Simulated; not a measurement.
# F11CRb2Ag2Cs4, r2SCAN: a self-consistent calculation at fixed positions

Program: an electronic-structure code (development build), plane waves with its own PAW datasets. The cell is a crystal's, with a point defect. It was generated, and needn't be a real material.

## Input

Lengths are in Å, energies in eV and positions fractional. Keys for the starting density, mixing and convergence are left out.

```yaml
crystal:
  lattice:
    - [-4.449157, 8.557602, 4.218835]
    - [4.753137, 0.004883, 4.513049]
    - [4.739421, 4.414634, 0.018598]
  atoms:
    - { symbol: F, position: [0.385517, 0.634413, 0.227544] }
    - { symbol: C, position: [0.895821, 0.132898, 0.217562] }
    - { symbol: F, position: [0.117726, 0.884094, 0.248303] }
    - { symbol: F, position: [0.612358, 0.373273, 0.241554] }
    - { symbol: F, position: [0.123783, 0.904669, 0.76713] }
    - { symbol: F, position: [0.623591, 0.363722, 0.776186] }
    - { symbol: F, position: [0.368197, 0.624127, 0.777729] }
    - { symbol: F, position: [0.889156, 0.104115, 0.77142] }
    - { symbol: F, position: [0.102723, 0.359907, 0.76378] }
    - { symbol: F, position: [0.627863, 0.844591, 0.769269] }
    - { symbol: F, position: [0.386722, 0.143615, 0.22845] }
    - { symbol: F, position: [0.871863, 0.631884, 0.255702] }
    - { symbol: Rb, position: [0.250771, 0.755075, 0.504116] }
    - { symbol: Rb, position: [0.745627, 0.239604, 0.502185] }
    - { symbol: Ag, position: [0.999768, 0.003821, 0.989246] }
    - { symbol: Ag, position: [0.495277, 0.479788, 0.015147] }
    - { symbol: Cs, position: [0.109026, 0.374816, 0.26705] }
    - { symbol: Cs, position: [0.630709, 0.881108, 0.250077] }
    - { symbol: Cs, position: [0.376488, 0.137134, 0.753604] }
    - { symbol: Cs, position: [0.859167, 0.636197, 0.759028] }
kpoints:
  mp_grid: { grid: [2, 4, 4], shift: [0.5, 0.0, 0.0] }
magnetization:
  spin_polarized: false
scf:
  occupations: { method: fermi_dirac, width: 0.0745 }
  lower_state_search: "off"
hamiltonian:
  pseudopotentials: { kind: paw }
  xc: r2scan
basis:
  ecutwfc: 500
```

## Result

- Free energy: -53668.2251 eV per cell, -2683.4113 eV per atom (its zero depends on the PAW datasets)
- Energy extrapolated to zero smearing: -53668.0826 eV per cell
- Valence electrons: 173
- k-points at the start of the run: 16
- Spin: not polarised

Electrons near each atom are the smooth valence density's integral over a sphere (radii in Å: F 0.96, C 1.06, Rb 1.40, Ag 1.40, Cs 1.40). The spheres may overlap, only waves up to 11 Å⁻¹ are summed, and the values aren't ionic charges.

| Atom | Electrons |
|---|---|
| F 1 | 6.70 |
| C 2 | 3.13 |
| F 3 | 6.70 |
| F 4 | 6.73 |
| F 5 | 6.72 |
| F 6 | 6.71 |
| F 7 | 6.70 |
| F 8 | 6.76 |
| F 9 | 6.71 |
| F 10 | 6.70 |
| F 11 | 6.73 |
| F 12 | 6.71 |
| Rb 13 | 7.73 |
| Rb 14 | 7.73 |
| Ag 15 | 18.36 |
| Ag 16 | 18.12 |
| Cs 17 | 6.69 |
| Cs 18 | 6.69 |
| Cs 19 | 6.70 |
| Cs 20 | 6.70 |

Long-wave Fourier components of the smooth valence density, as its integral over the cell times exp(-iG·r), in electrons:

| h k l | d, Å | Re | Im |
|---|---|---|---|
| 1 0 0 | 10.005 | -1.66 | -1.00 |
| 0 1 1 | 5.654 | 1.92 | 3.27 |
| 0 1 0 | 5.437 | -0.23 | -0.92 |
| 1 0 1 | 5.350 | -3.83 | 5.37 |
| 1 -1 0 | 5.228 | 24.8 | -4.54 |
| 1 1 1 | 5.227 | 25.5 | 4.65 |
| 0 0 1 | 5.210 | 26.3 | 3.09 |
| 2 0 0 | 5.003 | 24.8 | -2.58 |
| 1 -1 -1 | 4.666 | 51.3 | -2.26 |
| 1 1 0 | 4.426 | 44.0 | 0.42 |
| 2 0 1 | 4.343 | 44.3 | -1.01 |
| 1 0 -1 | 4.127 | 0.28 | -6.21 |
| 2 -1 0 | 4.105 | 3.97 | 3.41 |
| 2 1 1 | 4.019 | -0.34 | 1.84 |

This state isn't known to be the ground state.
